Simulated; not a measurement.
# Pd4Be4, RPBE: a self-consistent calculation at fixed positions

Program: an electronic-structure code (development build), plane waves with its own PAW datasets. The cell is a known structure type with other elements put in, at an estimated volume. It was generated, and needn't be a real material.

## Input

Lengths are in Å, energies in eV and positions fractional. Keys for the starting density, mixing and convergence are left out.

```yaml
crystal:
  lattice:
    - [4.421611, 0.0, 0.0]
    - [0.0, 4.421611, 0.0]
    - [0.0, 0.0, 4.421611]
  atoms:
    - { symbol: Pd, position: [0.15, 0.15, 0.15] }
    - { symbol: Pd, position: [0.35, 0.85, 0.65] }
    - { symbol: Pd, position: [0.65, 0.35, 0.85] }
    - { symbol: Pd, position: [0.85, 0.65, 0.35] }
    - { symbol: Be, position: [0.844, 0.844, 0.844] }
    - { symbol: Be, position: [0.656, 0.156, 0.344] }
    - { symbol: Be, position: [0.344, 0.656, 0.156] }
    - { symbol: Be, position: [0.156, 0.344, 0.656] }
kpoints:
  mp_grid: { grid: [4, 4, 4], shift: [0.5, 0.5, 0.5] }
magnetization:
  spin_polarized: false
scf:
  occupations: { method: fermi_dirac }
  lower_state_search: "off"
hamiltonian:
  pseudopotentials: { kind: paw }
  xc: rpbe
basis:
  ecutwfc: 420
```

## Result

- Free energy: -28300.1631 eV per cell, -3537.5204 eV per atom (its zero depends on the PAW datasets)
- Energy extrapolated to zero smearing: -28300.1267 eV per cell
- Valence electrons: 80
- k-points at the start of the run: 4
- Spin: not polarised

Electrons near each atom are the smooth valence density's integral over a sphere (radii in Å: Pd 1.40, Be 1.31). The spheres may overlap, only waves up to 11 Å⁻¹ are summed, and the values aren't ionic charges.

| Atom | Electrons |
|---|---|
| Pd 1 | 17.73 |
| Pd 2 | 17.73 |
| Pd 3 | 17.73 |
| Pd 4 | 17.73 |
| Be 5 | 2.36 |
| Be 6 | 2.36 |
| Be 7 | 2.36 |
| Be 8 | 2.36 |

Long-wave Fourier components of the smooth valence density, as the integral over the cell of the density times exp(-iG·r), in electrons:

| h k l | d, Å | Re | Im |
|---|---|---|---|
| 0 1 1 | 3.127 | 0.00 | -21.7 |
| 0 1 -1 | 3.127 | 0.00 | -21.7 |
| 1 0 1 | 3.127 | 0.00 | -21.7 |
| 1 0 -1 | 3.127 | 0.00 | 21.7 |
| 1 1 0 | 3.127 | 0.00 | -21.7 |
| 1 -1 0 | 3.127 | 0.00 | -21.7 |
| 1 1 1 | 2.553 | 8.39 | 20.4 |
| 1 1 -1 | 2.553 | 8.39 | -20.4 |
| 1 -1 1 | 2.553 | 8.39 | -20.4 |
| 1 -1 -1 | 2.553 | 8.39 | 20.4 |
| 0 0 2 | 2.211 | -10.7 | 0.00 |
| 0 2 0 | 2.211 | -10.7 | 0.00 |
| 2 0 0 | 2.211 | -10.7 | 0.00 |
| 0 1 2 | 1.977 | 0.00 | -16.2 |

This state isn't known to be the ground state.
